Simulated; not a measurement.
# CsFeO3, PBE0: a self-consistent calculation at fixed positions

Program: an electronic-structure code (development build), plane waves with its own PAW datasets. The cell is a known structure type with other elements put in, at an estimated volume. It was generated, and needn't be a real material.

## Input

Lengths are in Å, energies in eV and positions fractional. Keys for the starting density, mixing and convergence are left out.

```yaml
crystal:
  lattice:
    - [-4.15104028, 0.0, 0.0]
    - [0.0, -2.95592724, 2.96504365]
    - [0.0, 2.95592724, 2.96504365]
  atoms:
    - { symbol: Cs, position: [0.0, 0.0, 0.0] }
    - { symbol: Fe, position: [0.5, 0.5079, 0.5079], spin: 2.8 }
    - { symbol: O, position: [0.0, 0.4921, 0.4921] }
    - { symbol: O, position: [0.5, 0.99371, 0.50251] }
    - { symbol: O, position: [0.5, 0.50251, 0.99371] }
  symmetry: { detect: false, time_reversal: true }
kpoints:
  mp_grid: { grid: [3, 3, 3], shift: [0, 0, 0] }
magnetization:
  spin_polarized: true
scf:
  occupations: { method: fermi_dirac, width: 0.1127 }
hamiltonian:
  pseudopotentials: { kind: paw }
  xc: pbe0
basis:
  ecutwfc: 420
```

## Result

The hybrid ran on the mesh above. Its free energy and density were then corrected to a 4×4×4 mesh, by adding the change that a PBE run showed between the two meshes.

- Free energy: -11851.7514 eV per cell, -2370.3503 eV per atom (its zero depends on the PAW datasets)
- Valence electrons: 43
- k-points at the start of the run: 14
- Spin: collinear
- Total spin moment of the cell: about 6.6 μB

Electrons near each atom are the smooth valence density's integral over a sphere (radii in Å: Cs 1.40, Fe 1.40, O 0.95). The spheres may overlap, only waves up to 11 Å⁻¹ are summed, and the values aren't ionic charges. The spin moments are the program's own, from other spheres that don't overlap.

| Atom | Electrons | Spin moment, μB |
|---|---|---|
| Cs 1 | 6.75 | 0.05 |
| Fe 2 | 15.35 | 3.99 |
| O 3 | 5.52 | 0.77 |
| O 4 | 5.47 | 0.91 |
| O 5 | 5.51 | 0.79 |

Long-wave Fourier components of the smooth valence density, as its integral over the cell times exp(-iG·r), in electrons:

| h k l | d, Å | Re | Im |
|---|---|---|---|
| 0 0 1 | 4.187 | -13.0 | 0.68 |
| 0 1 0 | 4.187 | -13.1 | 0.67 |
| 1 0 0 | 4.151 | -13.1 | 0.00 |
| 0 1 1 | 2.965 | 9.60 | -0.88 |
| 0 1 -1 | 2.956 | 9.66 | 0.01 |
| 1 0 1 | 2.948 | 9.27 | -1.02 |
| 1 0 -1 | 2.948 | 9.50 | 1.02 |
| 1 1 0 | 2.948 | 9.56 | -1.01 |
| 1 -1 0 | 2.948 | 9.57 | 1.01 |
| 1 1 1 | 2.413 | 2.97 | 1.52 |
| 1 -1 -1 | 2.413 | 3.19 | -1.53 |
| 1 1 -1 | 2.408 | 3.13 | 0.01 |
| 1 -1 1 | 2.408 | 2.91 | 0.01 |
| 0 0 2 | 2.093 | 19.0 | -0.39 |

This state isn't known to be the ground state. A hybrid can settle in a wrong state on a partly filled d or f shell, so these values are doubtful.
